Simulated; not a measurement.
# La4I2Ag4, PBE0: a self-consistent calculation at fixed positions

Program: an electronic-structure code (development build), plane waves with its own PAW datasets. The cell is a known structure type with other elements put in, at an estimated volume. It was generated, and needn't be a real material.

## Input

Lengths are in Å, energies in eV and positions fractional. Keys for the starting density, mixing and convergence are left out.

```yaml
crystal:
  lattice:
    - [4.20868, 0.0, 0.0]
    - [-2.10434, 3.644827, 0.0]
    - [0.0, 0.0, 18.456079]
  atoms:
    - { symbol: La, position: [0.0, 0.0, 0.39078] }
    - { symbol: La, position: [0.0, 0.0, 0.89078] }
    - { symbol: La, position: [0.0, 0.0, 0.10922] }
    - { symbol: La, position: [0.0, 0.0, 0.60922] }
    - { symbol: I, position: [0.6667, 0.3333, 0.25] }
    - { symbol: I, position: [0.3334, 0.6667, 0.75] }
    - { symbol: Ag, position: [0.6667, 0.3333, 0.50262] }
    - { symbol: Ag, position: [0.3334, 0.6667, 0.00262] }
    - { symbol: Ag, position: [0.6667, 0.3333, 0.99738] }
    - { symbol: Ag, position: [0.3333, 0.6666, 0.49738] }
kpoints:
  mp_grid: { grid: [3, 3, 1], shift: [0, 0, 0] }
magnetization:
  spin_polarized: false
scf:
  occupations: { method: gaussian, width: 0.1616 }
hamiltonian:
  pseudopotentials: { kind: paw }
  xc: pbe0
basis:
  ecutwfc: 420
```

## Result

The hybrid ran on the mesh above. Its free energy and density were then corrected to a 5×5×1 mesh, by adding the change that a PBE run showed between the two meshes.

- Free energy: -70423.3700 eV per cell, -7042.3370 eV per atom (its zero depends on the PAW datasets)
- Valence electrons: 154
- k-points at the start of the run: 5
- Spin: not polarised

Electrons near each atom are the smooth valence density's integral over a sphere (radii in Å: La 1.40, I 1.40, Ag 1.40). The spheres may overlap, only waves up to 11 Å⁻¹ are summed, and the values aren't ionic charges.

| Atom | Electrons |
|---|---|
| La 1 | 8.14 |
| La 2 | 8.14 |
| La 3 | 8.14 |
| La 4 | 8.14 |
| I 5 | 15.12 |
| I 6 | 15.12 |
| Ag 7 | 18.59 |
| Ag 8 | 18.59 |
| Ag 9 | 18.59 |
| Ag 10 | 18.59 |

Long-wave Fourier components of the smooth valence density, as its integral over the cell times exp(-iG·r), in electrons:

| h k l | d, Å | Re | Im |
|---|---|---|---|
| 0 0 2 | 9.228 | 48.4 | 0.00 |
| 0 0 4 | 4.614 | 64.8 | 0.00 |
| 0 1 0 | 3.645 | -19.5 | 0.00 |
| 1 0 0 | 3.645 | -19.5 | 0.01 |
| 1 -1 0 | 3.645 | -19.5 | 0.01 |
| 0 1 1 | 3.576 | -19.2 | 0.00 |
| 0 1 -1 | 3.576 | 19.2 | 0.00 |
| 1 0 1 | 3.576 | 19.1 | 0.00 |
| 1 0 -1 | 3.576 | -19.2 | 0.01 |
| 1 -1 1 | 3.576 | -19.1 | 0.01 |
| 1 -1 -1 | 3.576 | 19.1 | -0.01 |
| 0 1 2 | 3.390 | -12.4 | 0.00 |
| 0 1 -2 | 3.390 | -12.4 | 0.00 |
| 1 0 2 | 3.390 | -12.4 | 0.00 |

This state isn't known to be the ground state.
